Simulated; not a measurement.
# P4Er2Ni8, PBE: a self-consistent calculation at fixed positions

Program: an electronic-structure code (development build), plane waves with its own PAW datasets. The cell is a known structure type with other elements put in, then strained and with its atoms displaced. It was generated, and needn't be a real material.

## Input

Lengths are in Å, energies in eV and positions fractional. Keys for the starting density, mixing and convergence are left out.

```yaml
crystal:
  lattice:
    - [6.93787, -0.051543, 0.001889]
    - [-0.051543, 7.023579, 0.085495]
    - [0.000983, 0.044515, 3.913628]
  atoms:
    - { symbol: P, position: [0.215026, 0.783996, 0.014181] }
    - { symbol: P, position: [0.714048, 0.715878, 0.493369] }
    - { symbol: P, position: [0.792655, 0.211062, 0.011371] }
    - { symbol: P, position: [0.272733, 0.288287, 0.514475] }
    - { symbol: Er, position: [0.004866, 0.997101, 0.512408] }
    - { symbol: Er, position: [0.492641, 0.496036, 0.003001] }
    - { symbol: Ni, position: [0.345387, 0.087133, 0.995432] }
    - { symbol: Ni, position: [0.411677, 0.851258, 0.508122] }
    - { symbol: Ni, position: [0.649984, 0.904124, 0.00916] }
    - { symbol: Ni, position: [0.587195, 0.151905, 0.494806] }
    - { symbol: Ni, position: [0.84014, 0.407728, 0.497914] }
    - { symbol: Ni, position: [0.909236, 0.65561, 0.994292] }
    - { symbol: Ni, position: [0.149122, 0.59325, 0.496081] }
    - { symbol: Ni, position: [0.08786, 0.354388, 0.009125] }
kpoints:
  mp_grid: { grid: [3, 3, 5], shift: [0.5, 0.0, 0.5] }
magnetization:
  spin_polarized: false
scf:
  occupations: { method: fermi_dirac }
  lower_state_search: "off"
hamiltonian:
  pseudopotentials: { kind: paw }
  xc: pbe
basis:
  ecutwfc: 420
```

## Result

- Free energy: -73922.9496 eV per cell, -5280.2107 eV per atom (its zero depends on the PAW datasets)
- Energy extrapolated to zero smearing: -73922.2731 eV per cell
- Valence electrons: 208
- k-points at the start of the run: 23
- Spin: not polarised

Electrons near each atom are the smooth valence density's integral over a sphere (radii in Å: P 1.39, Er 1.40, Ni 1.38). The spheres may overlap, only waves up to 11 Å⁻¹ are summed, and the values aren't ionic charges.

| Atom | Electrons |
|---|---|
| P 1 | 4.91 |
| P 2 | 4.87 |
| P 3 | 4.83 |
| P 4 | 4.88 |
| Er 5 | 20.17 |
| Er 6 | 20.15 |
| Ni 7 | 17.87 |
| Ni 8 | 17.92 |
| Ni 9 | 17.88 |
| Ni 10 | 17.82 |
| Ni 11 | 17.86 |
| Ni 12 | 17.90 |
| Ni 13 | 17.92 |
| Ni 14 | 17.95 |

Long-wave Fourier components of the smooth valence density, as its integral over the cell times exp(-iG·r), in electrons:

| h k l | d, Å | Re | Im |
|---|---|---|---|
| 0 1 0 | 7.022 | 0.22 | 1.21 |
| 1 0 0 | 6.937 | -0.07 | -1.13 |
| 1 -1 0 | 4.972 | -25.2 | -1.45 |
| 1 1 0 | 4.899 | -25.2 | 0.26 |
| 0 0 1 | 3.913 | -0.01 | -0.38 |
| 0 2 0 | 3.511 | 28.5 | 2.71 |
| 2 0 0 | 3.469 | 28.7 | -0.33 |
| 0 1 1 | 3.453 | -15.8 | 2.56 |
| 1 0 1 | 3.409 | -12.2 | 0.14 |
| 1 0 -1 | 3.407 | -14.4 | -1.61 |
| 0 1 -1 | 3.384 | -13.7 | -1.28 |
| 1 -2 0 | 3.151 | 10.1 | -2.07 |
| 2 -1 0 | 3.128 | 9.77 | -1.42 |
| 1 2 0 | 3.114 | -11.2 | -4.31 |

This state isn't known to be the ground state.
